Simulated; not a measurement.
# TeK2Cl6, PBE: a self-consistent calculation at fixed positions

Program: an electronic-structure code (development build), plane waves with its own PAW datasets. The cell is strained, with displaced atoms. It was generated, and needn't be a real material.

## Input

Lengths are in Å, energies in eV and positions fractional. Keys for the starting density, mixing and convergence are left out.

```yaml
crystal:
  lattice:
    - [-0.276096, 7.015451, -0.167435]
    - [6.999428, -0.276096, -0.110529]
    - [3.439822, 3.488073, -5.027368]
  atoms:
    - { symbol: Te, position: [0.994334, 0.999672, 0.998516] }
    - { symbol: K, position: [0.241072, 0.745364, 0.508722] }
    - { symbol: K, position: [0.753253, 0.245576, 0.491689] }
    - { symbol: Cl, position: [0.241982, 0.256587, 0.500989] }
    - { symbol: Cl, position: [0.743982, 0.736327, 0.506114] }
    - { symbol: Cl, position: [0.252034, 0.247642, 0.99906] }
    - { symbol: Cl, position: [0.242186, 0.74648, 0.006319] }
    - { symbol: Cl, position: [0.752923, 0.752293, 0.995546] }
    - { symbol: Cl, position: [0.753024, 0.2563, 0.993181] }
kpoints:
  mp_grid: { grid: [3, 3, 4], shift: [0.0, 0.0, 0.0] }
magnetization:
  spin_polarized: false
scf:
  occupations: { method: fermi_dirac }
  lower_state_search: "off"
hamiltonian:
  pseudopotentials: { kind: paw }
  xc: pbe
basis:
  ecutwfc: 420
```

## Result

- Free energy: -16543.0288 eV per cell, -1838.1143 eV per atom (its zero depends on the PAW datasets)
- Energy extrapolated to zero smearing: -16543.0288 eV per cell
- Valence electrons: 76
- k-points at the start of the run: 19
- Spin: not polarised

Electrons near each atom are the smooth valence density's integral over a sphere (radii in Å: Te 1.40, K 1.40, Cl 1.28). The spheres may overlap, only waves up to 11 Å⁻¹ are summed, and the values aren't ionic charges.

| Atom | Electrons |
|---|---|
| Te 1 | 14.07 |
| K 2 | 7.79 |
| K 3 | 7.79 |
| Cl 4 | 6.25 |
| Cl 5 | 6.23 |
| Cl 6 | 6.26 |
| Cl 7 | 6.20 |
| Cl 8 | 6.29 |
| Cl 9 | 6.20 |

Long-wave Fourier components of the smooth valence density, as its integral over the cell times exp(-iG·r), in electrons:

| h k l | d, Å | Re | Im |
|---|---|---|---|
| 1 0 1 | 5.824 | 13.1 | 0.54 |
| 0 1 1 | 5.774 | 13.2 | 0.09 |
| 0 1 0 | 5.588 | 12.2 | 0.01 |
| 1 0 0 | 5.555 | 14.1 | 0.47 |
| 1 -1 0 | 5.150 | 9.82 | 0.38 |
| 0 0 1 | 4.882 | 9.60 | 0.58 |
| 1 1 1 | 4.754 | 9.44 | 0.51 |
| 1 -1 1 | 3.563 | 13.2 | 0.10 |
| 1 -1 -1 | 3.523 | 13.2 | -0.70 |
| 1 1 2 | 3.508 | 13.1 | 0.82 |
| 2 0 1 | 3.496 | 13.1 | 1.63 |
| 0 2 1 | 3.490 | 13.0 | 0.94 |
| 1 1 0 | 3.312 | 12.8 | 0.53 |
| 2 -1 1 | 3.095 | 8.89 | 0.71 |

This state isn't known to be the ground state.
